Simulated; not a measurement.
# Si2ThOs2, PBE: a self-consistent calculation at fixed positions

Program: an electronic-structure code (development build), plane waves with its own PAW datasets. The cell matches entry 1538228 of the Crystallography Open Database, at 0.984 times its volume per atom.

## Input

Lengths are in Å, energies in eV and positions fractional. Keys for the starting density, mixing and convergence are left out.

```yaml
crystal:
  lattice:
    - [0.0, 4.167535, 0.0]
    - [4.167535, 0.0, 0.0]
    - [2.083767, 2.083767, -4.87905]
  atoms:
    - { symbol: Si, position: [0.375, 0.375, 0.25] }
    - { symbol: Si, position: [0.625, 0.625, 0.75] }
    - { symbol: Th, position: [0.0, 0.0, 0.0] }
    - { symbol: Os, position: [0.75, 0.25, 0.5] }
    - { symbol: Os, position: [0.25, 0.75, 0.5] }
kpoints:
  mp_grid: { grid: [5, 5, 4], shift: [0.5, 0.5, 0.0] }
magnetization:
  spin_polarized: false
scf:
  occupations: { method: fermi_dirac }
  lower_state_search: "off"
hamiltonian:
  pseudopotentials: { kind: paw }
  xc: pbe
basis:
  ecutwfc: 420
```

## Result

- Free energy: -37278.1197 eV per cell, -7455.6239 eV per atom (its zero depends on the PAW datasets)
- Energy extrapolated to zero smearing: -37278.0716 eV per cell
- Valence electrons: 52
- k-points at the start of the run: 33
- Spin: not polarised

Electrons near each atom are the smooth valence density's integral over a sphere (radii in Å: Si 1.40, Th 1.40, Os 1.40). The spheres may overlap, only waves up to 11 Å⁻¹ are summed, and the values aren't ionic charges.

| Atom | Electrons |
|---|---|
| Si 1 | 4.13 |
| Si 2 | 4.13 |
| Th 3 | 8.59 |
| Os 4 | 15.16 |
| Os 5 | 15.16 |

Long-wave Fourier components of the smooth valence density, as its integral over the cell times exp(-iG·r), in electrons:

| h k l | d, Å | Re | Im |
|---|---|---|---|
| 0 0 1 | 4.879 | -18.1 | 0.00 |
| 0 1 0 | 3.833 | 3.16 | 0.00 |
| 0 1 1 | 3.833 | 3.16 | 0.00 |
| 1 0 0 | 3.833 | 3.16 | 0.00 |
| 1 0 1 | 3.833 | 3.16 | 0.00 |
| 1 1 1 | 2.947 | -12.2 | 0.00 |
| 1 -1 0 | 2.947 | -12.2 | 0.00 |
| 0 1 -1 | 2.564 | 3.50 | 0.00 |
| 1 0 -1 | 2.564 | 3.50 | 0.00 |
| 0 1 2 | 2.564 | 3.50 | 0.00 |
| 1 0 2 | 2.564 | 3.50 | 0.00 |
| 1 -1 -1 | 2.522 | 17.2 | 0.00 |
| 1 1 0 | 2.522 | 17.2 | 0.00 |
| 1 1 2 | 2.522 | 17.2 | 0.00 |

This state isn't known to be the ground state.
